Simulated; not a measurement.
# BSc4, HSE06: a self-consistent calculation at fixed positions

Program: an electronic-structure code (development build), plane waves with its own PAW datasets. The cell is a known structure type with other elements put in, then strained and with its atoms displaced. It was generated, and needn't be a real material.

## Input

Lengths are in Å, energies in eV and positions fractional. Keys for the starting density, mixing and convergence are left out.

```yaml
crystal:
  lattice:
    - [4.605506, -0.001649, 0.001859]
    - [-0.001649, 4.608588, 0.001761]
    - [0.001859, 0.001761, 4.604741]
  atoms:
    - { symbol: B, position: [0.014249, 0.991105, 0.010667] }
    - { symbol: Sc, position: [0.258766, 0.252212, 0.237202] }
    - { symbol: Sc, position: [0.751931, 0.745243, 0.26817] }
    - { symbol: Sc, position: [0.234287, 0.765821, 0.740761] }
    - { symbol: Sc, position: [0.755265, 0.249062, 0.745627] }
kpoints:
  mp_grid: { grid: [2, 2, 2], shift: [0, 0, 0] }
magnetization:
  spin_polarized: false
scf:
  occupations: { method: fermi_dirac }
hamiltonian:
  pseudopotentials: { kind: paw }
  xc: hse06
basis:
  ecutwfc: 420
```

## Result

The hybrid ran on the mesh above. Its free energy and density were then corrected to a 4×4×4 mesh, by adding the change that a PBE run showed between the two meshes.

- Free energy: -8696.6291 eV per cell, -1739.3258 eV per atom (its zero depends on the PAW datasets)
- Valence electrons: 47
- k-points at the start of the run: 8
- Spin: not polarised

Electrons near each atom are the smooth valence density's integral over a sphere (radii in Å: B 1.15, Sc 1.40). The spheres may overlap, only waves up to 11 Å⁻¹ are summed, and the values aren't ionic charges.

| Atom | Electrons |
|---|---|
| B 1 | 3.43 |
| Sc 2 | 9.78 |
| Sc 3 | 9.71 |
| Sc 4 | 9.84 |
| Sc 5 | 9.66 |

Long-wave Fourier components of the smooth valence density, as its integral over the cell times exp(-iG·r), in electrons:

| h k l | d, Å | Re | Im |
|---|---|---|---|
| 0 1 0 | 4.609 | 2.95 | 0.09 |
| 1 0 0 | 4.606 | 3.17 | -0.19 |
| 0 0 1 | 4.605 | 1.37 | -0.08 |
| 1 -1 0 | 3.259 | 1.94 | -1.88 |
| 0 1 1 | 3.259 | 1.77 | -0.51 |
| 1 0 1 | 3.258 | 1.68 | -0.22 |
| 1 1 0 | 3.256 | 1.81 | 0.08 |
| 0 1 -1 | 3.256 | 1.79 | -2.25 |
| 1 0 -1 | 3.255 | 1.74 | -2.30 |
| 1 1 1 | 2.660 | 1.59 | 22.3 |
| 1 -1 1 | 2.660 | 2.12 | -22.5 |
| 1 -1 -1 | 2.660 | 1.31 | 22.2 |
| 1 1 -1 | 2.657 | 0.69 | -22.3 |
| 0 2 0 | 2.304 | -18.5 | 0.83 |

This state isn't known to be the ground state.
